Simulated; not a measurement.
# KAuF6, a composed functional: a self-consistent calculation at fixed positions

Program: an electronic-structure code (development build), plane waves with its own PAW datasets. The cell is strained, with displaced atoms. It was generated, and needn't be a real material.

## Input

Lengths are in Å, energies in eV and positions fractional. Keys for the starting density, mixing and convergence are left out.

```yaml
crystal:
  lattice:
    - [3.796104, 2.165148, 2.466147]
    - [-3.729576, 2.126361, 2.398307]
    - [-0.000326, -4.299838, 2.439619]
  atoms:
    - { symbol: K, position: [0.492719, 0.477512, 0.489397] }
    - { symbol: Au, position: [0.020076, 0.026026, 0.023967] }
    - { symbol: F, position: [0.243048, 0.296635, 0.958514] }
    - { symbol: F, position: [0.952677, 0.279589, 0.266041] }
    - { symbol: F, position: [0.306155, 0.943735, 0.211172] }
    - { symbol: F, position: [0.049321, 0.723728, 0.730623] }
    - { symbol: F, position: [0.693007, 0.765315, 0.050354] }
    - { symbol: F, position: [0.69613, 0.045541, 0.707892] }
kpoints:
  mp_grid: { grid: [4, 4, 4], shift: [0.0, 0.5, 0.5] }
magnetization:
  spin_polarized: false
scf:
  occupations: { method: fermi_dirac, width: 0.0491 }
  lower_state_search: "off"
hamiltonian:
  pseudopotentials: { kind: paw }
  xc: { exchange: rpbe, correlation: pbe }
basis:
  ecutwfc: 420
```

## Result

- Free energy: -19560.2102 eV per cell, -2445.0263 eV per atom (its zero depends on the PAW datasets)
- Energy extrapolated to zero smearing: -19560.2102 eV per cell
- Valence electrons: 70
- k-points at the start of the run: 32
- Spin: not polarised

Electrons near each atom are the smooth valence density's integral over a sphere (radii in Å: K 1.40, Au 1.40, F 0.96). The spheres may overlap, only waves up to 11 Å⁻¹ are summed, and the values aren't ionic charges.

| Atom | Electrons |
|---|---|
| K 1 | 7.82 |
| Au 2 | 19.84 |
| F 3 | 6.90 |
| F 4 | 6.89 |
| F 5 | 6.84 |
| F 6 | 6.68 |
| F 7 | 6.69 |
| F 8 | 6.63 |

Long-wave Fourier components of the smooth valence density, as the integral over the cell of the density times exp(-iG·r), in electrons:

| h k l | d, Å | Re | Im |
|---|---|---|---|
| 1 0 0 | 4.902 | 14.0 | -2.52 |
| 0 0 1 | 4.838 | 18.7 | -2.95 |
| 0 1 0 | 4.803 | 16.7 | -2.63 |
| 1 -1 0 | 3.762 | 17.4 | 4.81 |
| 1 0 -1 | 3.748 | 20.3 | -3.79 |
| 0 1 -1 | 3.715 | 22.8 | 1.59 |
| 1 0 1 | 3.203 | 10.1 | -4.95 |
| 1 1 0 | 3.174 | 6.86 | -2.39 |
| 0 1 1 | 3.167 | 11.0 | -1.98 |
| 1 -1 1 | 2.976 | 17.8 | 0.89 |
| 1 -1 -1 | 2.964 | 14.5 | 4.71 |
| 1 1 -1 | 2.946 | 17.7 | -5.22 |
| 2 0 0 | 2.451 | 5.09 | -5.55 |
| 1 1 1 | 2.434 | -23.8 | -7.36 |

This state isn't known to be the ground state.
